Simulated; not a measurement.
# Ni4As4, r2SCAN: a self-consistent calculation at fixed positions

Program: an electronic-structure code (development build), plane waves with its own PAW datasets. The cell is strained, with displaced atoms. It was generated, and needn't be a real material.

## Input

Lengths are in Å, energies in eV and positions fractional. Keys for the starting density, mixing and convergence are left out.

```yaml
crystal:
  lattice:
    - [5.559679, 3.270601, 0.043314]
    - [-1.801469, 3.180955, 0.028638]
    - [0.01022, 0.051958, 5.130586]
  atoms:
    - { symbol: Ni, position: [0.017684, 0.973166, 0.017719] }
    - { symbol: Ni, position: [0.508858, 0.442064, 0.002347] }
    - { symbol: Ni, position: [0.01683, 0.978912, 0.494796] }
    - { symbol: Ni, position: [0.503381, 0.456823, 0.488768] }
    - { symbol: As, position: [0.1391, 0.532748, 0.301958] }
    - { symbol: As, position: [0.677285, 0.035536, 0.226359] }
    - { symbol: As, position: [0.32779, 0.001815, 0.750191] }
    - { symbol: As, position: [0.869419, 0.536007, 0.730149] }
kpoints:
  mp_grid: { grid: [3, 5, 4], shift: [0.5, 0.5, 0.0] }
magnetization:
  spin_polarized: false
scf:
  occupations: { method: gaussian, width: 0.0477 }
  lower_state_search: "off"
hamiltonian:
  pseudopotentials: { kind: paw }
  xc: r2scan
basis:
  ecutwfc: 500
```

## Result

- Free energy: -42839.9823 eV per cell, -5354.9978 eV per atom (its zero depends on the PAW datasets)
- Energy extrapolated to zero smearing: -42839.9793 eV per cell
- Valence electrons: 132
- k-points at the start of the run: 31
- Spin: not polarised

Electrons near each atom are the smooth valence density's integral over a sphere (radii in Å: Ni 1.38, As 1.40). The spheres may overlap, only waves up to 11 Å⁻¹ are summed, and the values aren't ionic charges.

| Atom | Electrons |
|---|---|
| Ni 1 | 17.93 |
| Ni 2 | 17.82 |
| Ni 3 | 18.44 |
| Ni 4 | 17.74 |
| As 5 | 14.51 |
| As 6 | 14.26 |
| As 7 | 14.17 |
| As 8 | 14.19 |

Long-wave Fourier components of the smooth valence density, as the integral over the cell of the density times exp(-iG·r), in electrons:

| h k l | d, Å | Re | Im |
|---|---|---|---|
| 1 0 0 | 6.449 | 5.40 | -2.63 |
| 0 0 1 | 5.130 | -3.84 | -3.00 |
| 1 0 1 | 4.041 | -0.79 | 3.37 |
| 1 0 -1 | 3.989 | -7.76 | 4.27 |
| 0 1 0 | 3.655 | 1.46 | -2.60 |
| 2 0 0 | 3.224 | 40.7 | -7.73 |
| 1 1 0 | 3.202 | 34.0 | 13.4 |
| 1 -1 0 | 3.158 | 28.5 | -20.7 |
| 0 1 1 | 2.999 | 3.62 | -2.89 |
| 0 1 -1 | 2.955 | 8.31 | -1.17 |
| 2 0 1 | 2.747 | -34.2 | -1.93 |
| 1 1 1 | 2.741 | 32.6 | -8.37 |
| 2 0 -1 | 2.714 | 33.1 | 1.31 |
| 1 -1 -1 | 2.697 | -26.7 | -2.78 |

This state isn't known to be the ground state. Spin polarisation was switched off, and a magnetic state may lie much lower.
